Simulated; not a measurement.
# DyLiCs2F6, PBE +U: a self-consistent calculation at fixed positions

Program: an electronic-structure code (development build), plane waves with its own PAW datasets. The cell is a known structure type with other elements put in, at an estimated volume. It was generated, and needn't be a real material.

## Input

Lengths are in Å, energies in eV and positions fractional. Keys for the starting density, mixing and convergence are left out.

```yaml
crystal:
  lattice:
    - [0.0, 4.28586475, 4.28586475]
    - [4.28586475, 0.0, 4.28586475]
    - [4.28586475, 4.28586475, 0.0]
  atoms:
    - { symbol: Dy, position: [0.0, 0.0, 0.0], spin: 5.0 }
    - { symbol: Li, position: [0.5, 0.5, 0.5] }
    - { symbol: Cs, position: [0.25, 0.25, 0.25] }
    - { symbol: Cs, position: [0.75, 0.75, 0.75] }
    - { symbol: F, position: [0.73915827, 0.26084173, 0.26084173] }
    - { symbol: F, position: [0.26084173, 0.73915827, 0.73915827] }
    - { symbol: F, position: [0.26084173, 0.73915827, 0.26084173] }
    - { symbol: F, position: [0.73915827, 0.26084173, 0.73915827] }
    - { symbol: F, position: [0.26084173, 0.26084173, 0.73915827] }
    - { symbol: F, position: [0.73915827, 0.73915827, 0.26084173] }
kpoints:
  mp_grid: { grid: [4, 4, 4], shift: [0.0, 0.0, 0.0] }
magnetization:
  spin_polarized: true
scf:
  occupations: { method: fermi_dirac }
hamiltonian:
  pseudopotentials: { kind: paw }
  xc: pbe
  hubbard:
    projectors: all-electron-ortho-atomic
    sites: [{ species: Dy, l: f, u_eff: 3.6 }]
basis:
  ecutwfc: 420
```

## Result

- Free energy: -27016.9487 eV per cell, -2701.6949 eV per atom (its zero depends on the PAW datasets)
- Energy extrapolated to zero smearing: -27016.9487 eV per cell
- Valence electrons: 83
- k-points at the start of the run: 36 (the crystal's symmetry wasn't imposed)
- Spin: collinear
- Total spin moment of the cell: about 5.0 μB

Electrons near each atom are the smooth valence density's integral over a sphere (radii in Å: Dy 1.40, Li 1.40, Cs 1.40, F 0.96). The spheres may overlap, only waves up to 11 Å⁻¹ are summed, and the values aren't ionic charges. The spin moments are the program's own, from other spheres that don't overlap.

| Atom | Electrons | Spin moment, μB |
|---|---|---|
| Dy 1 | 17.82 | 4.89 |
| Li 2 | 3.30 | 0.00 |
| Cs 3 | 6.75 | 0.00 |
| Cs 4 | 6.75 | 0.00 |
| F 5 | 6.72 | 0.00 |
| F 6 | 6.72 | 0.00 |
| F 7 | 6.72 | 0.00 |
| F 8 | 6.72 | 0.00 |
| F 9 | 6.72 | 0.00 |
| F 10 | 6.72 | 0.00 |

Eigenvalues of the Hubbard occupation matrices (spin up; spin down):

- Dy 1 4f: 1.00 1.00 1.00 1.00 1.00 1.00 1.00; 0.01 0.01 0.01 0.02 0.02 1.00 1.00

Long-wave Fourier components of the smooth valence density, as its integral over the cell times exp(-iG·r), in electrons:

| h k l | d, Å | Re | Im |
|---|---|---|---|
| 0 0 1 | 4.949 | 11.1 | 0.00 |
| 0 1 0 | 4.949 | 11.1 | 0.00 |
| 1 0 0 | 4.949 | 11.1 | 0.00 |
| 1 1 1 | 4.949 | 11.1 | 0.00 |
| 0 1 1 | 4.286 | 20.0 | 0.00 |
| 1 0 1 | 4.286 | 20.0 | 0.00 |
| 1 1 0 | 4.286 | 20.0 | 0.00 |
| 0 1 -1 | 3.031 | 9.66 | 0.00 |
| 1 0 -1 | 3.031 | 9.65 | 0.00 |
| 1 1 2 | 3.031 | 9.65 | 0.00 |
| 1 2 1 | 3.031 | 9.66 | 0.00 |
| 1 -1 0 | 3.031 | 9.66 | 0.00 |
| 2 1 1 | 3.031 | 9.65 | 0.00 |
| 1 1 -1 | 2.584 | 10.1 | 0.00 |

This state isn't known to be the ground state. An open f shell has many self-consistent states, and a run often ends in a higher one.
